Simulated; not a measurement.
# Ca2Yb2Si2O10, a composed functional: a self-consistent calculation at fixed positions

Program: an electronic-structure code (development build), plane waves with its own PAW datasets. The cell is a known structure type with other elements put in, at an estimated volume. It was generated, and needn't be a real material.

## Input

Lengths are in Å, energies in eV and positions fractional. Keys for the starting density, mixing and convergence are left out.

```yaml
crystal:
  lattice:
    - [-7.236932, 0.0, 0.0]
    - [-1.346347, -4.471613, 3.089025]
    - [-1.346347, 4.471613, 3.089025]
  atoms:
    - { symbol: Ca, position: [0.75, 0.8309, 0.6691] }
    - { symbol: Ca, position: [0.25, 0.1691, 0.3309] }
    - { symbol: Yb, position: [0.5, 0.5, 0.0] }
    - { symbol: Yb, position: [0.0, 0.5, 0.0] }
    - { symbol: Si, position: [0.25, 0.8172, 0.6828] }
    - { symbol: Si, position: [0.75, 0.1828, 0.3172] }
    - { symbol: O, position: [0.25, 0.429, 0.071] }
    - { symbol: O, position: [0.75, 0.571, 0.929] }
    - { symbol: O, position: [0.0907, 0.1174, 0.7508] }
    - { symbol: O, position: [0.4093, 0.7492, 0.3826] }
    - { symbol: O, position: [0.9093, 0.8826, 0.2492] }
    - { symbol: O, position: [0.5907, 0.2508, 0.6174] }
    - { symbol: O, position: [0.6183, 0.1881, 0.1083] }
    - { symbol: O, position: [0.8817, 0.3917, 0.3119] }
    - { symbol: O, position: [0.3817, 0.8119, 0.8917] }
    - { symbol: O, position: [0.1183, 0.6083, 0.6881] }
kpoints:
  mp_grid: { grid: [3, 4, 4], shift: [0.0, 0.0, 0.0] }
magnetization:
  spin_polarized: false
scf:
  occupations: { method: fermi_dirac }
  lower_state_search: "off"
hamiltonian:
  pseudopotentials: { kind: paw }
  xc: { exchange: { pbe: 0.5, rpbe: 0.5 }, correlation: pbe }
basis:
  ecutwfc: 420
```

## Result

- Free energy: -38213.2418 eV per cell, -2388.3276 eV per atom (its zero depends on the PAW datasets)
- Energy extrapolated to zero smearing: -38213.0039 eV per cell
- Valence electrons: 136
- k-points at the start of the run: 17
- Spin: not polarised

Electrons near each atom are the smooth valence density's integral over a sphere (radii in Å: Ca 1.40, Yb 1.40, Si 1.40, O 0.95). The spheres may overlap, only waves up to 11 Å⁻¹ are summed, and the values aren't ionic charges.

| Atom | Electrons |
|---|---|
| Ca 1 | 8.43 |
| Ca 2 | 8.43 |
| Yb 3 | 23.17 |
| Yb 4 | 23.17 |
| Si 5 | 6.47 |
| Si 6 | 6.47 |
| O 7 | 5.80 |
| O 8 | 5.80 |
| O 9 | 5.83 |
| O 10 | 5.83 |
| O 11 | 5.83 |
| O 12 | 5.83 |
| O 13 | 5.84 |
| O 14 | 5.84 |
| O 15 | 5.84 |
| O 16 | 5.84 |

Long-wave Fourier components of the smooth valence density, as its integral over the cell times exp(-iG·r), in electrons:

| h k l | d, Å | Re | Im |
|---|---|---|---|
| 0 0 1 | 5.083 | 37.6 | 0.00 |
| 0 1 0 | 5.083 | -37.6 | 0.00 |
| 1 0 1 | 4.884 | -2.87 | 0.00 |
| 1 1 0 | 4.884 | -2.87 | 0.00 |
| 0 1 -1 | 4.472 | -31.2 | 0.00 |
| 1 1 -1 | 3.708 | -0.56 | 0.00 |
| 1 -1 1 | 3.708 | 0.56 | 0.00 |
| 1 0 -1 | 3.515 | -1.60 | 0.00 |
| 1 -1 0 | 3.515 | -1.60 | 0.00 |
| 2 0 1 | 3.322 | 47.6 | 0.00 |
| 2 1 0 | 3.322 | -47.6 | 0.00 |
| 2 0 0 | 3.317 | 20.0 | 0.00 |
| 0 1 1 | 3.089 | -48.6 | 0.00 |
| 2 1 1 | 2.915 | -10.9 | 0.00 |

This state isn't known to be the ground state.
